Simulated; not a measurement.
# Ir8Cm4, PBE: a self-consistent calculation at fixed positions

Program: an electronic-structure code (development build), plane waves with its own PAW datasets. The cell matches entry 1524325 of the Crystallography Open Database, at 1.010 times its volume per atom.

## Input

Lengths are in Å, energies in eV and positions fractional. Keys for the starting density, mixing and convergence are left out.

```yaml
crystal:
  lattice:
    - [0.0, 3.79320996, 3.79320996]
    - [3.79320996, 0.0, 3.79320996]
    - [7.58641991, 7.58641991, 0.0]
  atoms:
    - { symbol: Ir, position: [0.625, 0.625, 0.3125] }
    - { symbol: Ir, position: [0.625, 0.625, 0.8125] }
    - { symbol: Ir, position: [0.125, 0.625, 0.3125] }
    - { symbol: Ir, position: [0.125, 0.625, 0.8125] }
    - { symbol: Ir, position: [0.625, 0.625, 0.0625] }
    - { symbol: Ir, position: [0.625, 0.625, 0.5625] }
    - { symbol: Ir, position: [0.625, 0.125, 0.3125] }
    - { symbol: Ir, position: [0.625, 0.125, 0.8125] }
    - { symbol: Cm, position: [0.0, 0.0, 0.0] }
    - { symbol: Cm, position: [0.0, 0.0, 0.5] }
    - { symbol: Cm, position: [0.25, 0.25, 0.125] }
    - { symbol: Cm, position: [0.25, 0.25, 0.625] }
kpoints:
  mp_grid: { grid: [4, 4, 2], shift: [0.0, 0.0, 0.0] }
magnetization:
  spin_polarized: true
scf:
  occupations: { method: fermi_dirac }
hamiltonian:
  pseudopotentials: { kind: paw }
  xc: pbe
basis:
  ecutwfc: 420
```

## Result

- Free energy: -160267.9656 eV per cell, -13355.6638 eV per atom (its zero depends on the PAW datasets)
- Energy extrapolated to zero smearing: -160267.8234 eV per cell
- Valence electrons: 208
- k-points at the start of the run: 20 (the crystal's symmetry wasn't imposed)
- Spin: collinear

Electrons near each atom are the smooth valence density's integral over a sphere (radii in Å: Ir 1.40, Cm 1.40). The spheres may overlap, only waves up to 11 Å⁻¹ are summed, and the values aren't ionic charges. The spin moments are the program's own, from other spheres that don't overlap.

| Atom | Electrons | Spin moment, μB |
|---|---|---|
| Ir 1 | 16.12 | 0.00 |
| Ir 2 | 16.12 | 0.00 |
| Ir 3 | 16.12 | 0.00 |
| Ir 4 | 16.12 | 0.00 |
| Ir 5 | 16.12 | 0.00 |
| Ir 6 | 16.12 | 0.00 |
| Ir 7 | 16.12 | 0.00 |
| Ir 8 | 16.12 | 0.00 |
| Cm 9 | 15.49 | -6.63 |
| Cm 10 | 15.49 | -6.63 |
| Cm 11 | 15.49 | 6.63 |
| Cm 12 | 15.49 | 6.63 |

Long-wave Fourier components of the smooth valence density, as its integral over the cell times exp(-iG·r), in electrons:

| h k l | d, Å | Re | Im |
|---|---|---|---|
| 1 0 0 | 4.380 | -11.1 | 11.1 |
| 0 1 0 | 4.380 | -11.1 | 11.1 |
| 1 1 2 | 4.380 | -11.1 | -11.1 |
| 0 0 2 | 4.380 | -11.1 | 11.1 |
| 1 2 2 | 2.682 | 33.4 | 0.00 |
| 1 -1 0 | 2.682 | 33.4 | 0.00 |
| 2 1 2 | 2.682 | 33.4 | 0.00 |
| 0 1 -2 | 2.682 | 33.4 | 0.00 |
| 1 0 -2 | 2.682 | 33.4 | 0.00 |
| 1 1 4 | 2.682 | 33.4 | 0.00 |
| 2 2 2 | 2.287 | 33.8 | -33.8 |
| 1 2 0 | 2.287 | 33.8 | 33.8 |
| 2 1 0 | 2.287 | 33.8 | 33.8 |
| 2 0 2 | 2.287 | 33.8 | 33.8 |

A later search on this cell and these settings reached a state 2.8 meV per atom lower, so the state above isn't the ground state. An open f shell has many self-consistent states, and a run often ends in a higher one.
